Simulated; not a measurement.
# Ti8O24Ba8, PBE +U: a self-consistent calculation at fixed positions

Program: an electronic-structure code (development build), plane waves with its own PAW datasets. The cell is a crystal's, with a point defect. It was generated, and needn't be a real material.

## Input

Lengths are in Å, energies in eV and positions fractional. Keys for the starting density, mixing and convergence are left out.

```yaml
crystal:
  lattice:
    - [8.05123157, 0.0, 0.0]
    - [0.0, 8.05123157, 0.0]
    - [0.0, 0.0, 8.05123157]
  atoms:
    - { symbol: Ti, position: [0.0, 0.0, 0.0], spin: 1.0 }
    - { symbol: Ti, position: [0.0, 0.0, 0.5] }
    - { symbol: Ti, position: [0.0, 0.5, 0.0] }
    - { symbol: Ti, position: [0.0, 0.5, 0.5] }
    - { symbol: Ti, position: [0.5, 0.0, 0.0] }
    - { symbol: Ti, position: [0.5, 0.0, 0.5] }
    - { symbol: Ti, position: [0.5, 0.5, 0.0] }
    - { symbol: Ti, position: [0.5, 0.5, 0.5] }
    - { symbol: O, position: [0.260087895, 0.0, 0.0] }
    - { symbol: O, position: [0.25, 0.0, 0.5] }
    - { symbol: O, position: [0.25, 0.5, 0.0] }
    - { symbol: O, position: [0.25, 0.5, 0.5] }
    - { symbol: O, position: [0.739912105, 0.0, 0.0] }
    - { symbol: O, position: [0.75, 0.0, 0.5] }
    - { symbol: O, position: [0.75, 0.5, 0.0] }
    - { symbol: O, position: [0.75, 0.5, 0.5] }
    - { symbol: O, position: [0.0, 0.260087895, 0.0] }
    - { symbol: O, position: [0.0, 0.25, 0.5] }
    - { symbol: O, position: [0.0, 0.739912105, 0.0] }
    - { symbol: O, position: [0.0, 0.75, 0.5] }
    - { symbol: O, position: [0.5, 0.25, 0.0] }
    - { symbol: O, position: [0.5, 0.25, 0.5] }
    - { symbol: O, position: [0.5, 0.75, 0.0] }
    - { symbol: O, position: [0.5, 0.75, 0.5] }
    - { symbol: O, position: [0.0, 0.0, 0.260087895] }
    - { symbol: O, position: [0.0, 0.0, 0.739912105] }
    - { symbol: O, position: [0.0, 0.5, 0.25] }
    - { symbol: O, position: [0.0, 0.5, 0.75] }
    - { symbol: O, position: [0.5, 0.0, 0.25] }
    - { symbol: O, position: [0.5, 0.0, 0.75] }
    - { symbol: O, position: [0.5, 0.5, 0.25] }
    - { symbol: O, position: [0.5, 0.5, 0.75] }
    - { symbol: Ba, position: [0.25, 0.25, 0.25] }
    - { symbol: Ba, position: [0.25, 0.25, 0.75] }
    - { symbol: Ba, position: [0.25, 0.75, 0.25] }
    - { symbol: Ba, position: [0.25, 0.75, 0.75] }
    - { symbol: Ba, position: [0.75, 0.25, 0.25] }
    - { symbol: Ba, position: [0.75, 0.25, 0.75] }
    - { symbol: Ba, position: [0.75, 0.75, 0.25] }
    - { symbol: Ba, position: [0.75, 0.75, 0.75] }
kpoints:
  mp_grid: { grid: [3, 3, 3], shift: [0.5, 0.5, 0.5] }
magnetization:
  spin_polarized: true
scf:
  occupations: { method: fermi_dirac }
hamiltonian:
  pseudopotentials: { kind: paw }
  xc: pbe
  hubbard:
    projectors: all-electron-ortho-atomic
    sites: [{ species: Ti, l: d, u_eff: 5.34 }]
basis:
  ecutwfc: 420
total_charge: -1
```

## Result

- Free energy: -81227.9200 eV per cell, -2030.6980 eV per atom (its zero depends on the PAW datasets)
- Energy extrapolated to zero smearing: -81227.9197 eV per cell
- Valence electrons: 321
- k-points at the start of the run: 14 (the crystal's symmetry wasn't imposed)
- Spin: collinear

Electrons near each atom are the smooth valence density's integral over a sphere (radii in Å: Ti 1.40, O 0.95, Ba 1.40). The spheres may overlap, only waves up to 11 Å⁻¹ are summed, and the values aren't ionic charges. The spin moments are the program's own, from other spheres that don't overlap.

| Atom | Electrons | Spin moment, μB |
|---|---|---|
| Ti 1 | 11.15 | 0.72 |
| Ti 2 | 11.71 | 0.01 |
| Ti 3 | 11.72 | 0.02 |
| Ti 4 | 11.48 | 0.00 |
| Ti 5 | 11.71 | 0.01 |
| Ti 6 | 11.48 | 0.00 |
| Ti 7 | 11.48 | 0.00 |
| Ti 8 | 11.48 | 0.00 |
| O 9 | 5.74 | -0.01 |
| O 10 | 5.73 | 0.00 |
| O 11 | 5.73 | 0.00 |
| O 12 | 5.73 | 0.00 |
| O 13 | 5.74 | -0.01 |
| O 14 | 5.73 | 0.00 |
| O 15 | 5.73 | 0.00 |
| O 16 | 5.73 | 0.00 |
| O 17 | 5.74 | -0.01 |
| O 18 | 5.73 | 0.00 |
| O 19 | 5.74 | -0.01 |
| O 20 | 5.73 | 0.00 |
| O 21 | 5.73 | 0.00 |
| O 22 | 5.73 | 0.00 |
| O 23 | 5.73 | 0.00 |
| O 24 | 5.73 | 0.00 |
| O 25 | 5.74 | -0.01 |
| O 26 | 5.74 | -0.01 |
| O 27 | 5.73 | 0.00 |
| O 28 | 5.73 | 0.00 |
| O 29 | 5.73 | 0.00 |
| O 30 | 5.73 | 0.00 |
| O 31 | 5.73 | 0.00 |
| O 32 | 5.73 | 0.00 |
| Ba 33 | 7.46 | 0.00 |
| Ba 34 | 7.46 | 0.00 |
| Ba 35 | 7.46 | 0.00 |
| Ba 36 | 7.46 | 0.00 |
| Ba 37 | 7.46 | 0.00 |
| Ba 38 | 7.46 | 0.00 |
| Ba 39 | 7.46 | 0.00 |
| Ba 40 | 7.46 | 0.00 |

Long-wave Fourier components of the smooth valence density, as its integral over the cell times exp(-iG·r), in electrons:

| h k l | d, Å | Re | Im |
|---|---|---|---|
| 0 0 1 | 8.051 | -0.61 | 0.00 |
| 0 1 0 | 8.051 | -0.64 | 0.00 |
| 1 0 0 | 8.051 | -0.61 | 0.00 |
| 0 1 1 | 5.693 | -1.39 | 0.00 |
| 0 1 -1 | 5.693 | -1.39 | 0.00 |
| 1 0 1 | 5.693 | -1.39 | 0.00 |
| 1 0 -1 | 5.693 | -1.35 | 0.00 |
| 1 1 0 | 5.693 | -1.39 | 0.00 |
| 1 -1 0 | 5.693 | -1.39 | 0.00 |
| 1 1 1 | 4.648 | -2.05 | 0.00 |
| 1 1 -1 | 4.648 | -2.02 | 0.00 |
| 1 -1 1 | 4.648 | -2.05 | 0.00 |
| 1 -1 -1 | 4.648 | -2.02 | 0.00 |
| 0 0 2 | 4.026 | 67.8 | 0.00 |

This state isn't known to be the ground state.
